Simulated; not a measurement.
# YTi5, PBE: a self-consistent calculation at fixed positions

Program: an electronic-structure code (development build), plane waves with its own PAW datasets. The cell is a known structure type with other elements put in, at an estimated volume. It was generated, and needn't be a real material.

## Input

Lengths are in Å, energies in eV and positions fractional. Keys for the starting density, mixing and convergence are left out.

```yaml
crystal:
  lattice:
    - [2.66874872, 4.62240503, 0.0]
    - [-2.66874872, 4.62240503, 0.0]
    - [0.0, 0.0, 4.32371969]
  atoms:
    - { symbol: "Y", position: [0.0, 0.0, 0.0] }
    - { symbol: Ti, position: [0.5, 0.5, 0.5], spin: 1, spin_axis: [0.89466, -0.07772, 0.43994] }
    - { symbol: Ti, position: [0.5, 0.0, 0.5], spin: 1, spin_axis: [0.12923, 0.68313, -0.71877] }
    - { symbol: Ti, position: [0.0, 0.5, 0.5], spin: 1, spin_axis: [-0.35118, 0.39845, -0.8473] }
    - { symbol: Ti, position: [0.3333, 0.3334, 0.0], spin: 1, spin_axis: [0.68859, -0.68163, -0.24743] }
    - { symbol: Ti, position: [0.6666, 0.6667, 0.0], spin: 1, spin_axis: [-0.61321, -0.62655, -0.48104] }
kpoints:
  mp_grid: { grid: [4, 4, 4], shift: [0.0, 0.0, 0.5] }
magnetization:
  noncollinear: true
  spin_orbit: false
scf:
  occupations: { method: cold, width: 0.0229 }
hamiltonian:
  pseudopotentials: { kind: paw }
  xc: pbe
basis:
  ecutwfc: 420
```

## Result

- Free energy: -16344.5235 eV per cell, -2724.0872 eV per atom (its zero depends on the PAW datasets)
- Energy extrapolated to zero smearing: -16344.5232 eV per cell
- Valence electrons: 71
- k-points at the start of the run: 32
- Spin: spinor wavefunctions
- Total spin moment of the cell: about (0.2, 0.0, -0.3) μB

Electrons near each atom are the smooth valence density's integral over a sphere (radii in Å: Y 1.40, Ti 1.40). The spheres may overlap, only waves up to 11 Å⁻¹ are summed, and the values aren't ionic charges. The spin moments are the program's own, under a smooth weight round each atom that overlaps its neighbours', so an atom can show some of a neighbour's spin and they needn't add up to the total.

| Atom | Electrons | Spin moment (x, y, z), μB |
|---|---|---|
| Y 1 | 8.99 | 0.01, 0.00, -0.01 |
| Ti 2 | 11.25 | 0.02, 0.00, -0.03 |
| Ti 3 | 11.25 | 0.02, 0.01, -0.03 |
| Ti 4 | 11.25 | 0.02, 0.00, -0.03 |
| Ti 5 | 11.22 | 0.03, 0.01, -0.06 |
| Ti 6 | 11.22 | 0.03, 0.01, -0.06 |

Long-wave Fourier components of the smooth valence density, as its integral over the cell times exp(-iG·r), in electrons:

| h k l | d, Å | Re | Im |
|---|---|---|---|
| 0 1 0 | 4.622 | -11.3 | 0.00 |
| 1 0 0 | 4.622 | -11.3 | 0.00 |
| 1 1 0 | 4.622 | -11.3 | 0.00 |
| 0 0 1 | 4.324 | -1.80 | 0.00 |
| 0 1 1 | 3.158 | 5.63 | 0.00 |
| 0 1 -1 | 3.158 | 5.63 | 0.00 |
| 1 0 1 | 3.158 | 5.63 | 0.00 |
| 1 0 -1 | 3.158 | 5.63 | 0.00 |
| 1 1 1 | 3.158 | 5.63 | 0.00 |
| 1 1 -1 | 3.158 | 5.63 | 0.00 |
| 1 -1 0 | 2.669 | 11.2 | 0.01 |
| 1 2 0 | 2.669 | 11.2 | 0.00 |
| 2 1 0 | 2.669 | 11.2 | 0.00 |
| 0 2 0 | 2.311 | 15.1 | 0.00 |

This state isn't known to be the ground state.
